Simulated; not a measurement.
# Al2Rb2O4, a composed functional: a self-consistent calculation at fixed positions

Program: an electronic-structure code (development build), plane waves with its own PAW datasets. The cell is a known structure type with other elements put in, at an estimated volume. It was generated, and needn't be a real material.

## Input

Lengths are in Å, energies in eV and positions fractional. Keys for the starting density, mixing and convergence are left out.

```yaml
crystal:
  lattice:
    - [0.0, 4.022214, 4.022214]
    - [4.022214, 0.0, 4.022214]
    - [4.022214, 4.022214, 0.0]
  atoms:
    - { symbol: Al, position: [0.125, 0.125, 0.125] }
    - { symbol: Al, position: [0.875, 0.875, 0.875] }
    - { symbol: Rb, position: [0.375, 0.375, 0.375] }
    - { symbol: Rb, position: [0.625, 0.625, 0.625] }
    - { symbol: O, position: [0.0, 0.0, 0.0] }
    - { symbol: O, position: [0.5, 0.0, 0.0] }
    - { symbol: O, position: [0.0, 0.0, 0.5] }
    - { symbol: O, position: [0.0, 0.5, 0.0] }
kpoints:
  mp_grid: { grid: [2, 2, 2], shift: [0, 0, 0] }
magnetization:
  spin_polarized: false
scf:
  occupations: { method: cold, width: 0.0501 }
hamiltonian:
  pseudopotentials: { kind: paw }
  xc: { preset: r2scan0, exx: 0.186 }
basis:
  ecutwfc: 500
```

## Result

The hybrid ran on the mesh above. Its free energy and density were then corrected to a 4×4×4 mesh, by adding the change that an r2SCAN run showed between the two meshes.

- Free energy: -9921.0911 eV per cell, -1240.1364 eV per atom (its zero depends on the PAW datasets)
- Valence electrons: 48
- k-points at the start of the run: 3
- Spin: not polarised

Electrons near each atom are the smooth valence density's integral over a sphere (radii in Å: Al 1.40, Rb 1.40, O 0.95). The spheres may overlap, only waves up to 11 Å⁻¹ are summed, and the values aren't ionic charges.

| Atom | Electrons |
|---|---|
| Al 1 | 4.68 |
| Al 2 | 4.68 |
| Rb 3 | 7.46 |
| Rb 4 | 7.46 |
| O 5 | 5.87 |
| O 6 | 5.87 |
| O 7 | 5.87 |
| O 8 | 5.87 |

Long-wave Fourier components of the smooth valence density, as its integral over the cell times exp(-iG·r), in electrons:

| h k l | d, Å | Re | Im |
|---|---|---|---|
| 0 0 1 | 4.644 | 4.33 | 0.00 |
| 0 1 0 | 4.644 | 4.33 | 0.00 |
| 1 0 0 | 4.644 | 4.33 | 0.00 |
| 1 1 1 | 4.644 | -4.33 | 0.00 |
| 0 1 -1 | 2.844 | 8.31 | 0.00 |
| 1 0 -1 | 2.844 | 8.31 | 0.00 |
| 1 1 2 | 2.844 | -8.31 | 0.00 |
| 1 2 1 | 2.844 | -8.31 | 0.00 |
| 1 -1 0 | 2.844 | 8.31 | 0.00 |
| 2 1 1 | 2.844 | -8.31 | 0.00 |
| 1 1 -1 | 2.425 | -11.9 | 0.00 |
| 1 2 0 | 2.425 | 11.9 | 0.00 |
| 2 1 0 | 2.425 | 11.9 | 0.00 |
| 2 2 1 | 2.425 | 11.9 | 0.00 |

This state isn't known to be the ground state.
